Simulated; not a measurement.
# Fe2Ni4S8, r2SCAN: a self-consistent calculation at fixed positions

Program: an electronic-structure code (development build), plane waves with its own PAW datasets. The cell matches entry 9000978 of the Crystallography Open Database, at 1.022 times its volume per atom.

## Input

Lengths are in Å, energies in eV and positions fractional. Keys for the starting density, mixing and convergence are left out.

```yaml
crystal:
  lattice:
    - [0.0, 4.766571, 4.766571]
    - [4.766571, 0.0, 4.766571]
    - [4.766571, 4.766571, 0.0]
  atoms:
    - { symbol: Fe, position: [0.125, 0.125, 0.125] }
    - { symbol: Fe, position: [0.875, 0.875, 0.875] }
    - { symbol: Ni, position: [0.5, 0.5, 0.5] }
    - { symbol: Ni, position: [0.0, 0.5, 0.5] }
    - { symbol: Ni, position: [0.5, 0.5, 0.0] }
    - { symbol: Ni, position: [0.5, 0.0, 0.5] }
    - { symbol: S, position: [0.259, 0.259, 0.259] }
    - { symbol: S, position: [0.277, 0.741, 0.741] }
    - { symbol: S, position: [0.259, 0.259, 0.723] }
    - { symbol: S, position: [0.741, 0.277, 0.741] }
    - { symbol: S, position: [0.723, 0.259, 0.259] }
    - { symbol: S, position: [0.741, 0.741, 0.741] }
    - { symbol: S, position: [0.259, 0.723, 0.259] }
    - { symbol: S, position: [0.741, 0.741, 0.277] }
kpoints:
  mp_grid: { grid: [3, 3, 3], shift: [0.0, 0.0, 0.0] }
magnetization:
  spin_polarized: false
scf:
  occupations: { method: fermi_dirac }
  lower_state_search: "off"
hamiltonian:
  pseudopotentials: { kind: paw }
  xc: r2scan
basis:
  ecutwfc: 500
```

## Result

- Free energy: -39604.6825 eV per cell, -2828.9059 eV per atom (its zero depends on the PAW datasets)
- Energy extrapolated to zero smearing: -39604.5472 eV per cell
- Valence electrons: 152
- k-points at the start of the run: 4
- Spin: not polarised

Electrons near each atom are the smooth valence density's integral over a sphere (radii in Å: Fe 1.40, Ni 1.38, S 1.32). The spheres may overlap, only waves up to 11 Å⁻¹ are summed, and the values aren't ionic charges.

| Atom | Electrons |
|---|---|
| Fe 1 | 15.94 |
| Fe 2 | 15.94 |
| Ni 3 | 18.05 |
| Ni 4 | 18.05 |
| Ni 5 | 18.05 |
| Ni 6 | 18.05 |
| S 7 | 5.47 |
| S 8 | 5.47 |
| S 9 | 5.47 |
| S 10 | 5.47 |
| S 11 | 5.47 |
| S 12 | 5.47 |
| S 13 | 5.47 |
| S 14 | 5.47 |

Long-wave Fourier components of the smooth valence density, as its integral over the cell times exp(-iG·r), in electrons:

| h k l | d, Å | Re | Im |
|---|---|---|---|
| 0 0 1 | 5.504 | -15.6 | 0.00 |
| 0 1 0 | 5.504 | -15.6 | 0.00 |
| 1 0 0 | 5.504 | -15.6 | 0.00 |
| 1 1 1 | 5.504 | 15.6 | 0.00 |
| 0 1 -1 | 3.370 | 24.5 | 0.00 |
| 1 0 -1 | 3.370 | 24.5 | 0.00 |
| 1 1 2 | 3.370 | -24.5 | 0.00 |
| 1 2 1 | 3.370 | -24.5 | 0.00 |
| 1 -1 0 | 3.370 | 24.5 | 0.00 |
| 2 1 1 | 3.370 | -24.5 | 0.00 |
| 0 1 2 | 2.874 | -41.8 | 0.00 |
| 0 2 1 | 2.874 | -41.8 | 0.00 |
| 1 0 2 | 2.874 | -41.8 | 0.00 |
| 1 2 2 | 2.874 | -41.8 | 0.00 |

This state isn't known to be the ground state.
